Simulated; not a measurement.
# As2, r2SCAN: a self-consistent calculation at fixed positions

Program: an electronic-structure code (development build), plane waves with its own PAW datasets. The cell matches entry 9009652 of the Crystallography Open Database, at 0.982 times its volume per atom.

## Input

Lengths are in Å, energies in eV and positions fractional. Keys for the starting density, mixing and convergence are left out.

```yaml
crystal:
  lattice:
    - [1.86827806, 1.07865008, 3.4940944]
    - [-1.86827806, 1.07865008, 3.4940944]
    - [0.0, -2.15730015, 3.4940944]
  atoms:
    - { symbol: As, position: [0.22707, 0.22707, 0.22707] }
    - { symbol: As, position: [0.77293, 0.77293, 0.77293] }
kpoints:
  mp_grid: { grid: [6, 6, 6], shift: [0.0, 0.0, 0.0] }
magnetization:
  spin_polarized: false
scf:
  occupations: { method: fermi_dirac }
  lower_state_search: "off"
hamiltonian:
  pseudopotentials: { kind: paw }
  xc: r2scan
basis:
  ecutwfc: 500
```

## Result

- Free energy: -9729.1448 eV per cell, -4864.5724 eV per atom (its zero depends on the PAW datasets)
- Energy extrapolated to zero smearing: -9729.1418 eV per cell
- Valence electrons: 30
- k-points at the start of the run: 32
- Spin: not polarised

Electrons near each atom are the smooth valence density's integral over a sphere (radii in Å: As 1.40). The spheres may overlap, only waves up to 11 Å⁻¹ are summed, and the values aren't ionic charges.

| Atom | Electrons |
|---|---|
| As 1 | 14.06 |
| As 2 | 14.06 |

Long-wave Fourier components of the smooth valence density, as its integral over the cell times exp(-iG·r), in electrons:

| h k l | d, Å | Re | Im |
|---|---|---|---|
| 1 1 1 | 3.494 | -9.13 | 0.00 |
| 0 1 0 | 3.092 | 2.93 | 0.00 |
| 1 0 0 | 3.092 | 2.93 | 0.00 |
| 0 0 1 | 3.092 | 2.93 | 0.00 |
| 1 1 0 | 2.753 | -18.2 | 0.00 |
| 1 0 1 | 2.753 | -18.2 | 0.00 |
| 0 1 1 | 2.753 | -18.2 | 0.00 |
| 2 1 1 | 2.037 | 12.2 | 0.00 |
| 1 2 1 | 2.037 | 12.2 | 0.00 |
| 1 1 2 | 2.037 | 12.2 | 0.00 |
| 1 -1 0 | 1.868 | 13.3 | 0.00 |
| 0 1 -1 | 1.868 | 13.3 | 0.00 |
| 1 0 -1 | 1.868 | 13.3 | 0.00 |
| 2 2 1 | 1.760 | 8.16 | 0.00 |

This state isn't known to be the ground state.
